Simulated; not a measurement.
# S2CuCr, PBE: a self-consistent calculation at fixed positions

Program: an electronic-structure code (development build), plane waves with its own PAW datasets. The cell matches entry 1525528 of the Crystallography Open Database, at 0.994 times its volume per atom.

## Input

Lengths are in Å, energies in eV and positions fractional. Keys for the starting density, mixing and convergence are left out.

```yaml
crystal:
  lattice:
    - [1.73767761, 1.00325181, 6.21678368]
    - [-1.73767761, 1.00325181, 6.21678368]
    - [0.0, -2.00649364, 6.21678368]
  atoms:
    - { symbol: S, position: [0.735, 0.735, 0.735] }
    - { symbol: S, position: [0.2579, 0.2579, 0.2579] }
    - { symbol: Cu, position: [0.8517, 0.8517, 0.8517] }
    - { symbol: Cr, position: [0.0, 0.0, 0.0] }
kpoints:
  mp_grid: { grid: [6, 6, 6], shift: [0.5, 0.5, 0.5] }
magnetization:
  spin_polarized: false
scf:
  occupations: { method: fermi_dirac }
  lower_state_search: "off"
hamiltonian:
  pseudopotentials: { kind: paw }
  xc: pbe
basis:
  ecutwfc: 420
```

## Result

- Free energy: -11808.2170 eV per cell, -2952.0542 eV per atom (its zero depends on the PAW datasets)
- Energy extrapolated to zero smearing: -11808.1243 eV per cell
- Valence electrons: 45
- k-points at the start of the run: 28
- Spin: not polarised

Electrons near each atom are the smooth valence density's integral over a sphere (radii in Å: S 1.32, Cu 1.40, Cr 1.40). The spheres may overlap, only waves up to 11 Å⁻¹ are summed, and the values aren't ionic charges.

| Atom | Electrons |
|---|---|
| S 1 | 5.50 |
| S 2 | 5.51 |
| Cu 3 | 18.61 |
| Cr 4 | 13.46 |

Long-wave Fourier components of the smooth valence density, as its integral over the cell times exp(-iG·r), in electrons:

| h k l | d, Å | Re | Im |
|---|---|---|---|
| 1 1 1 | 6.217 | -1.99 | 6.10 |
| 2 2 2 | 3.108 | 15.9 | -10.1 |
| 0 0 1 | 2.971 | 17.6 | 11.6 |
| 0 1 0 | 2.971 | 17.6 | 11.6 |
| 1 0 0 | 2.971 | 17.6 | 11.6 |
| 1 1 0 | 2.864 | 0.22 | 13.4 |
| 0 1 1 | 2.864 | 0.22 | 13.4 |
| 1 0 1 | 2.864 | 0.22 | 13.4 |
| 1 1 2 | 2.529 | 0.57 | -7.07 |
| 2 1 1 | 2.529 | 0.57 | -7.07 |
| 1 2 1 | 2.529 | 0.57 | -7.07 |
| 2 1 2 | 2.342 | 5.99 | -12.8 |
| 2 2 1 | 2.342 | 5.99 | -12.8 |
| 1 2 2 | 2.342 | 5.99 | -12.8 |

This state isn't known to be the ground state.
